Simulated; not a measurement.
# IrLiGa2, a composed functional: a self-consistent calculation at fixed positions

Program: an electronic-structure code (development build), plane waves with its own PAW datasets. The cell is strained, with displaced atoms. It was generated, and needn't be a real material.

## Input

Lengths are in Å, energies in eV and positions fractional. Keys for the starting density, mixing and convergence are left out.

```yaml
crystal:
  lattice:
    - [0.027174, 3.046893, 3.023381]
    - [2.940402, 0.039255, 3.011301]
    - [2.96047, 3.054881, 0.019186]
  atoms:
    - { symbol: Ir, position: [0.006838, 0.029158, 0.980973] }
    - { symbol: Li, position: [0.471465, 0.534782, 0.471641] }
    - { symbol: Ga, position: [0.221552, 0.299461, 0.213606] }
    - { symbol: Ga, position: [0.696752, 0.789262, 0.777019] }
kpoints:
  mp_grid: { grid: [5, 5, 5], shift: [0.5, 0.5, 0.5] }
magnetization:
  spin_polarized: false
scf:
  occupations: { method: gaussian, width: 0.2584 }
  lower_state_search: "off"
hamiltonian:
  pseudopotentials: { kind: paw }
  xc: { exchange: { pbe: 0.47, slater: 0.53 }, correlation: vwn5 }
basis:
  ecutwfc: 420
```

## Result

- Free energy: -19558.6333 eV per cell, -4889.6583 eV per atom (its zero depends on the PAW datasets)
- Energy extrapolated to zero smearing: -19558.6077 eV per cell
- Valence electrons: 46
- k-points at the start of the run: 63
- Spin: not polarised

Electrons near each atom are the smooth valence density's integral over a sphere (radii in Å: Ir 1.40, Li 1.40, Ga 1.40). The spheres may overlap, only waves up to 11 Å⁻¹ are summed, and the values aren't ionic charges.

| Atom | Electrons |
|---|---|
| Ir 1 | 16.30 |
| Li 2 | 3.26 |
| Ga 3 | 12.40 |
| Ga 4 | 12.43 |

Long-wave Fourier components of the smooth valence density, as its integral over the cell times exp(-iG·r), in electrons:

| h k l | d, Å | Re | Im |
|---|---|---|---|
| 1 1 1 | 3.487 | 7.59 | -1.54 |
| 0 0 1 | 3.458 | 13.2 | 1.11 |
| 1 0 0 | 3.444 | 7.85 | -1.28 |
| 0 1 0 | 3.427 | 8.51 | -1.43 |
| 1 0 1 | 3.031 | -5.56 | -3.70 |
| 1 1 0 | 3.008 | -6.44 | -1.95 |
| 0 1 1 | 2.937 | -5.55 | 3.70 |
| 2 1 1 | 2.146 | 21.9 | 3.35 |
| 1 1 2 | 2.126 | 21.7 | 1.07 |
| 0 1 -1 | 2.124 | 20.9 | -6.74 |
| 1 2 1 | 2.103 | 21.3 | -5.73 |
| 1 0 -1 | 2.099 | 21.1 | 2.13 |
| 1 -1 0 | 2.092 | 19.7 | 8.74 |
| 2 1 2 | 1.835 | 6.09 | -0.05 |

This state isn't known to be the ground state.
